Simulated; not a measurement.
# As2Cd2Ca, a composed functional: a self-consistent calculation at fixed positions

Program: an electronic-structure code (development build), plane waves with its own PAW datasets. The cell is strained, with displaced atoms. It was generated, and needn't be a real material.

## Input

Lengths are in Å, energies in eV and positions fractional. Keys for the starting density, mixing and convergence are left out.

```yaml
crystal:
  lattice:
    - [4.458541, 0.000903, -6.6e-05]
    - [-2.228488, 3.859169, 0.000117]
    - [-0.000108, 0.000158, 7.294242]
  atoms:
    - { symbol: As, position: [0.356644, 0.723222, 0.241538] }
    - { symbol: As, position: [0.724894, 0.264356, 0.739007] }
    - { symbol: Cd, position: [0.423856, 0.658561, 0.64785] }
    - { symbol: Cd, position: [0.701185, 0.355199, 0.394665] }
    - { symbol: Ca, position: [0.988347, 0.080116, 0.98637] }
kpoints:
  mp_grid: { grid: [5, 5, 3], shift: [0.0, 0.0, 0.0] }
magnetization:
  spin_polarized: false
scf:
  occupations: { method: fermi_dirac }
  lower_state_search: "off"
hamiltonian:
  pseudopotentials: { kind: paw }
  xc: { exchange: { pbe: 0.77, rpbe: 0.23 }, correlation: pbesol }
basis:
  ecutwfc: 420
```

## Result

- Free energy: -28081.3140 eV per cell, -5616.2628 eV per atom (its zero depends on the PAW datasets)
- Energy extrapolated to zero smearing: -28081.3098 eV per cell
- Valence electrons: 80
- k-points at the start of the run: 38
- Spin: not polarised

Electrons near each atom are the smooth valence density's integral over a sphere (radii in Å: As 1.40, Cd 1.40, Ca 1.40). The spheres may overlap, only waves up to 11 Å⁻¹ are summed, and the values aren't ionic charges.

| Atom | Electrons |
|---|---|
| As 1 | 14.04 |
| As 2 | 14.34 |
| Cd 3 | 18.84 |
| Cd 4 | 18.79 |
| Ca 5 | 8.50 |

Long-wave Fourier components of the smooth valence density, as its integral over the cell times exp(-iG·r), in electrons:

| h k l | d, Å | Re | Im |
|---|---|---|---|
| 0 0 1 | 7.294 | -17.1 | 4.10 |
| 1 0 0 | 3.861 | -20.8 | 10.5 |
| 1 -1 0 | 3.860 | -20.8 | 12.2 |
| 0 1 0 | 3.860 | -15.1 | -2.63 |
| 0 0 2 | 3.647 | -16.7 | -1.47 |
| 1 0 -1 | 3.413 | 22.6 | -5.62 |
| 1 0 1 | 3.413 | 11.5 | -9.70 |
| 1 -1 -1 | 3.412 | 19.6 | 1.52 |
| 1 -1 1 | 3.412 | 2.62 | 8.11 |
| 0 1 1 | 3.412 | 22.2 | 0.56 |
| 0 1 -1 | 3.411 | 12.0 | -0.38 |
| 1 0 -2 | 2.651 | 30.6 | -5.60 |
| 1 0 2 | 2.651 | -2.15 | 11.5 |
| 1 -1 -2 | 2.651 | -4.37 | -2.50 |

This state isn't known to be the ground state.
